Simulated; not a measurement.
# Lu4Si4Au4, a composed functional: a self-consistent calculation at fixed positions

Program: an electronic-structure code (development build), plane waves with its own PAW datasets. The cell is strained, with displaced atoms. It was generated, and needn't be a real material.

## Input

Lengths are in Å, energies in eV and positions fractional. Keys for the starting density, mixing and convergence are left out.

```yaml
crystal:
  lattice:
    - [6.203714, 3.575712, 0.037366]
    - [-2.141682, 3.703499, 0.031963]
    - [0.004527, 0.064466, 6.985106]
  atoms:
    - { symbol: Lu, position: [0.973395, 0.982833, 0.019596] }
    - { symbol: Lu, position: [0.505536, 0.469829, 0.012987] }
    - { symbol: Lu, position: [0.976921, 0.976601, 0.526092] }
    - { symbol: Lu, position: [0.47247, 0.510757, 0.494306] }
    - { symbol: Si, position: [0.181812, 0.471846, 0.32295] }
    - { symbol: Si, position: [0.705407, 0.006962, 0.292727] }
    - { symbol: Si, position: [0.160376, 0.48814, 0.724837] }
    - { symbol: Si, position: [0.68774, 0.028464, 0.6528] }
    - { symbol: Au, position: [0.32981, 0.962576, 0.261673] }
    - { symbol: Au, position: [0.848304, 0.542768, 0.213103] }
    - { symbol: Au, position: [0.368669, 0.932465, 0.773005] }
    - { symbol: Au, position: [0.854374, 0.525281, 0.766437] }
kpoints:
  mp_grid: { grid: [3, 4, 3], shift: [0.5, 0.0, 0.0] }
magnetization:
  spin_polarized: false
scf:
  occupations: { method: gaussian, width: 0.0213 }
  lower_state_search: "off"
hamiltonian:
  pseudopotentials: { kind: paw }
  xc: { exchange: b88, correlation: pbe }
basis:
  ecutwfc: 420
```

## Result

- Free energy: -114388.6195 eV per cell, -9532.3850 eV per atom (its zero depends on the PAW datasets)
- Energy extrapolated to zero smearing: -114388.6193 eV per cell
- Valence electrons: 192
- k-points at the start of the run: 19
- Spin: not polarised

Electrons near each atom are the smooth valence density's integral over a sphere (radii in Å: Lu 1.40, Si 1.40, Au 1.40). The spheres may overlap, only waves up to 11 Å⁻¹ are summed, and the values aren't ionic charges.

| Atom | Electrons |
|---|---|
| Lu 1 | 23.12 |
| Lu 2 | 22.91 |
| Lu 3 | 23.41 |
| Lu 4 | 23.25 |
| Si 5 | 3.81 |
| Si 6 | 3.86 |
| Si 7 | 3.84 |
| Si 8 | 3.91 |
| Au 9 | 18.19 |
| Au 10 | 18.35 |
| Au 11 | 18.13 |
| Au 12 | 18.32 |

Long-wave Fourier components of the smooth valence density, as the integral over the cell of the density times exp(-iG·r), in electrons:

| h k l | d, Å | Re | Im |
|---|---|---|---|
| 1 0 0 | 7.160 | 1.27 | 4.31 |
| 0 0 1 | 6.984 | 2.35 | -1.68 |
| 1 0 1 | 5.026 | 0.05 | 9.15 |
| 1 0 -1 | 4.974 | 3.85 | 6.54 |
| 0 1 0 | 4.278 | -0.81 | 17.6 |
| 1 -1 0 | 3.675 | 39.7 | -32.4 |
| 0 1 1 | 3.673 | -4.89 | -2.61 |
| 1 1 0 | 3.670 | 43.4 | -22.1 |
| 0 1 -1 | 3.623 | -1.99 | -4.58 |
| 2 0 0 | 3.580 | 51.9 | 62.4 |
| 0 0 2 | 3.492 | 18.2 | -9.76 |
| 1 1 1 | 3.273 | -2.19 | -6.62 |
| 1 -1 -1 | 3.262 | 2.80 | -6.34 |
| 1 -1 1 | 3.242 | -6.56 | -19.5 |

This state isn't known to be the ground state.
